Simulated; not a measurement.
# Si4P2Fe9Co, r2SCAN: a self-consistent calculation at fixed positions

Program: an electronic-structure code (development build), plane waves with its own PAW datasets. The cell is a crystal's, with a point defect. It was generated, and needn't be a real material.

## Input

Lengths are in Å, energies in eV and positions fractional. Keys for the starting density, mixing and convergence are left out.

```yaml
crystal:
  lattice:
    - [0.013404, 5.70623, -0.017303]
    - [5.81927, 0.013404, 0.014634]
    - [2.902547, 2.876122, -5.507068]
  atoms:
    - { symbol: Si, position: [0.868634, 0.384439, 0.005457] }
    - { symbol: Si, position: [0.378438, 0.149239, 0.999015] }
    - { symbol: Si, position: [0.142077, 0.621825, 0.990658] }
    - { symbol: Si, position: [0.584762, 0.849582, 0.011134] }
    - { symbol: P, position: [0.247018, 0.256788, 0.493434] }
    - { symbol: P, position: [0.752181, 0.769206, 0.505586] }
    - { symbol: Fe, position: [0.007683, 0.000204, 0.005358] }
    - { symbol: Fe, position: [0.516144, 0.477688, 0.990082] }
    - { symbol: Fe, position: [0.775468, 0.290913, 0.741772] }
    - { symbol: Fe, position: [0.298759, 0.463979, 0.728663] }
    - { symbol: Co, position: [0.481592, 0.987625, 0.708166] }
    - { symbol: Fe, position: [0.948912, 0.808696, 0.725637] }
    - { symbol: Fe, position: [0.696323, 0.553129, 0.273468] }
    - { symbol: Fe, position: [0.194605, 0.696619, 0.275335] }
    - { symbol: Fe, position: [0.051472, 0.203913, 0.2659] }
    - { symbol: Fe, position: [0.526423, 0.018111, 0.288709] }
kpoints:
  mp_grid: { grid: [4, 4, 3], shift: [0.0, 0.0, 0.0] }
magnetization:
  spin_polarized: false
scf:
  occupations: { method: gaussian, width: 0.0293 }
  lower_state_search: "off"
hamiltonian:
  pseudopotentials: { kind: paw }
  xc: r2scan
basis:
  ecutwfc: 500
```

## Result

- Free energy: -49572.2868 eV per cell, -3098.2679 eV per atom (its zero depends on the PAW datasets)
- Energy extrapolated to zero smearing: -49572.2814 eV per cell
- Valence electrons: 187
- k-points at the start of the run: 26
- Spin: not polarised

Electrons near each atom are the smooth valence density's integral over a sphere (radii in Å: Si 1.40, P 1.39, Fe 1.40, Co 1.39). The spheres may overlap, only waves up to 11 Å⁻¹ are summed, and the values aren't ionic charges.

| Atom | Electrons |
|---|---|
| Si 1 | 4.85 |
| Si 2 | 5.36 |
| Si 3 | 4.71 |
| Si 4 | 4.89 |
| P 5 | 4.75 |
| P 6 | 4.86 |
| Fe 7 | 16.26 |
| Fe 8 | 16.87 |
| Fe 9 | 16.22 |
| Fe 10 | 16.22 |
| Co 11 | 17.09 |
| Fe 12 | 16.14 |
| Fe 13 | 16.07 |
| Fe 14 | 16.23 |
| Fe 15 | 16.32 |
| Fe 16 | 16.07 |

Long-wave Fourier components of the smooth valence density, as its integral over the cell times exp(-iG·r), in electrons:

| h k l | d, Å | Re | Im |
|---|---|---|---|
| 0 0 1 | 5.506 | 14.5 | 1.33 |
| 0 1 0 | 5.156 | 2.60 | -1.61 |
| 0 1 1 | 5.134 | 0.53 | -3.05 |
| 1 0 1 | 5.079 | -2.04 | -3.40 |
| 1 0 0 | 5.054 | -4.69 | 1.21 |
| 1 1 1 | 4.084 | -0.38 | 0.50 |
| 1 -1 0 | 4.065 | 4.77 | -2.93 |
| 1 -1 1 | 3.282 | 23.7 | -4.85 |
| 1 1 2 | 3.281 | 24.3 | 0.24 |
| 1 1 0 | 3.279 | 14.3 | 3.40 |
| 1 -1 -1 | 3.258 | 20.2 | -1.79 |
| 0 1 -1 | 3.111 | -8.06 | -4.78 |
| 0 1 2 | 3.097 | 0.26 | -6.27 |
| 1 0 2 | 3.095 | 0.05 | -2.16 |

This state isn't known to be the ground state.
